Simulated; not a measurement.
# Cs2Gd2Zn2Se6, a composed functional: a self-consistent calculation at fixed positions

Program: an electronic-structure code (development build), plane waves with its own PAW datasets. The cell matches entry 4320317 of the Crystallography Open Database, at 0.994 times its volume per atom.

## Input

Lengths are in Å, energies in eV and positions fractional. Keys for the starting density, mixing and convergence are left out.

```yaml
crystal:
  lattice:
    - [4.160085, 0.0, 0.0]
    - [2.080043, -7.866777, 0.0]
    - [0.0, 0.0, -10.98694]
  atoms:
    - { symbol: Cs, position: [0.74062, 0.51876, 0.75] }
    - { symbol: Cs, position: [0.25938, 0.48124, 0.25] }
    - { symbol: Gd, position: [0.0, 0.0, 0.0] }
    - { symbol: Gd, position: [0.0, 0.0, 0.5] }
    - { symbol: Zn, position: [0.4595, 0.081, 0.75] }
    - { symbol: Zn, position: [0.5405, 0.919, 0.25] }
    - { symbol: Se, position: [0.38022, 0.23956, 0.93982] }
    - { symbol: Se, position: [0.61978, 0.76044, 0.43982] }
    - { symbol: Se, position: [0.61978, 0.76044, 0.06018] }
    - { symbol: Se, position: [0.38022, 0.23956, 0.56018] }
    - { symbol: Se, position: [0.05448, 0.89104, 0.75] }
    - { symbol: Se, position: [0.94552, 0.10896, 0.25] }
kpoints:
  mp_grid: { grid: [5, 3, 2], shift: [0.0, 0.0, 0.5] }
magnetization:
  spin_polarized: false
scf:
  occupations: { method: fermi_dirac, width: 0.0795 }
  lower_state_search: "off"
hamiltonian:
  pseudopotentials: { kind: paw }
  xc:
    exchange: { pbe: { weight: 1.0, kappa: 0.676, mu: 0.1204 } }
    correlation: pbe
basis:
  ecutwfc: 420
```

## Result

- Free energy: -68603.2070 eV per cell, -5716.9339 eV per atom (its zero depends on the PAW datasets)
- Energy extrapolated to zero smearing: -68602.5383 eV per cell
- Valence electrons: 174
- k-points at the start of the run: 8
- Spin: not polarised

Electrons near each atom are the smooth valence density's integral over a sphere (radii in Å: Cs 1.40, Gd 1.40, Zn 1.40, Se 1.40). The spheres may overlap, only waves up to 11 Å⁻¹ are summed, and the values aren't ionic charges.

| Atom | Electrons |
|---|---|
| Cs 1 | 6.68 |
| Cs 2 | 6.68 |
| Gd 3 | 15.79 |
| Gd 4 | 15.79 |
| Zn 5 | 11.36 |
| Zn 6 | 11.36 |
| Se 7 | 15.05 |
| Se 8 | 15.05 |
| Se 9 | 15.05 |
| Se 10 | 15.05 |
| Se 11 | 15.10 |
| Se 12 | 15.10 |

Long-wave Fourier components of the smooth valence density, as its integral over the cell times exp(-iG·r), in electrons:

| h k l | d, Å | Re | Im |
|---|---|---|---|
| 0 1 0 | 7.867 | 64.7 | 0.00 |
| 0 1 1 | 6.396 | 12.1 | 0.00 |
| 0 1 -1 | 6.396 | -12.1 | 0.00 |
| 0 0 2 | 5.494 | 9.14 | 0.00 |
| 0 1 2 | 4.504 | 2.29 | 0.00 |
| 0 1 -2 | 4.504 | 2.29 | 0.00 |
| 1 0 0 | 4.022 | -6.65 | 0.00 |
| 1 1 0 | 4.022 | -6.65 | 0.00 |
| 0 2 0 | 3.933 | -0.92 | 0.00 |
| 1 0 1 | 3.777 | 16.9 | 0.00 |
| 1 0 -1 | 3.777 | -16.9 | 0.00 |
| 1 1 1 | 3.777 | -16.9 | 0.00 |
| 1 1 -1 | 3.777 | 16.9 | 0.00 |
| 0 2 1 | 3.703 | -3.97 | 0.00 |

This state isn't known to be the ground state.
